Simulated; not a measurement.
# I4Te4, a composed functional: a self-consistent calculation at fixed positions

Program: an electronic-structure code (development build), plane waves with its own PAW datasets. The cell matches entry 1527659 of the Crystallography Open Database, at 1.000 times its volume per atom.

## Input

Lengths are in Å, energies in eV and positions fractional. Keys for the starting density, mixing and convergence are left out.

```yaml
crystal:
  lattice:
    - [7.69044699, 2.09071373, 0.0]
    - [7.69044699, -2.09071373, 0.0]
    - [7.4011566, 0.0, -9.4424371]
  atoms:
    - { symbol: I, position: [0.65374, 0.65374, 0.81749] }
    - { symbol: I, position: [0.34626, 0.34626, 0.18251] }
    - { symbol: Te, position: [0.92917, 0.92917, 0.83183] }
    - { symbol: Te, position: [0.07083, 0.07083, 0.16817] }
    - { symbol: I, position: [0.11073, 0.11073, 0.55161] }
    - { symbol: I, position: [0.88927, 0.88927, 0.44839] }
    - { symbol: Te, position: [0.30659, 0.30659, 0.81408] }
    - { symbol: Te, position: [0.69341, 0.69341, 0.18592] }
kpoints:
  mp_grid: { grid: [5, 5, 2], shift: [0.0, 0.0, 0.5] }
magnetization:
  spin_polarized: false
scf:
  occupations: { method: fermi_dirac }
  lower_state_search: "off"
hamiltonian:
  pseudopotentials: { kind: paw }
  xc: { exchange: rpbe, correlation: lyp }
basis:
  ecutwfc: 420
```

## Result

- Free energy: -58010.4803 eV per cell, -7251.3100 eV per atom (its zero depends on the PAW datasets)
- Energy extrapolated to zero smearing: -58010.4778 eV per cell
- Valence electrons: 132
- k-points at the start of the run: 15
- Spin: not polarised

Electrons near each atom are the smooth valence density's integral over a sphere (radii in Å: I 1.40, Te 1.40). The spheres may overlap, only waves up to 11 Å⁻¹ are summed, and the values aren't ionic charges.

| Atom | Electrons |
|---|---|
| I 1 | 15.07 |
| I 2 | 15.07 |
| Te 3 | 14.00 |
| Te 4 | 14.00 |
| I 5 | 15.06 |
| I 6 | 15.06 |
| Te 7 | 13.97 |
| Te 8 | 13.97 |

Long-wave Fourier components of the smooth valence density, as its integral over the cell times exp(-iG·r), in electrons:

| h k l | d, Å | Re | Im |
|---|---|---|---|
| 0 0 1 | 9.442 | 9.17 | 0.00 |
| 1 1 1 | 7.687 | -10.1 | 0.00 |
| 1 1 0 | 6.053 | -8.68 | 0.00 |
| 1 1 2 | 5.874 | -11.1 | 0.00 |
| 0 0 2 | 4.721 | -26.2 | 0.00 |
| 1 1 -1 | 4.079 | -7.44 | 0.00 |
| 1 1 3 | 3.969 | 26.8 | 0.00 |
| 0 1 0 | 3.952 | 17.4 | 0.00 |
| 1 0 0 | 3.952 | 17.4 | 0.00 |
| 0 1 1 | 3.939 | -18.9 | 0.00 |
| 1 0 1 | 3.939 | -18.9 | 0.00 |
| 2 2 2 | 3.843 | -25.6 | 0.00 |
| 2 2 1 | 3.599 | 2.30 | 0.00 |
| 2 2 3 | 3.522 | 34.2 | 0.00 |

This state isn't known to be the ground state.
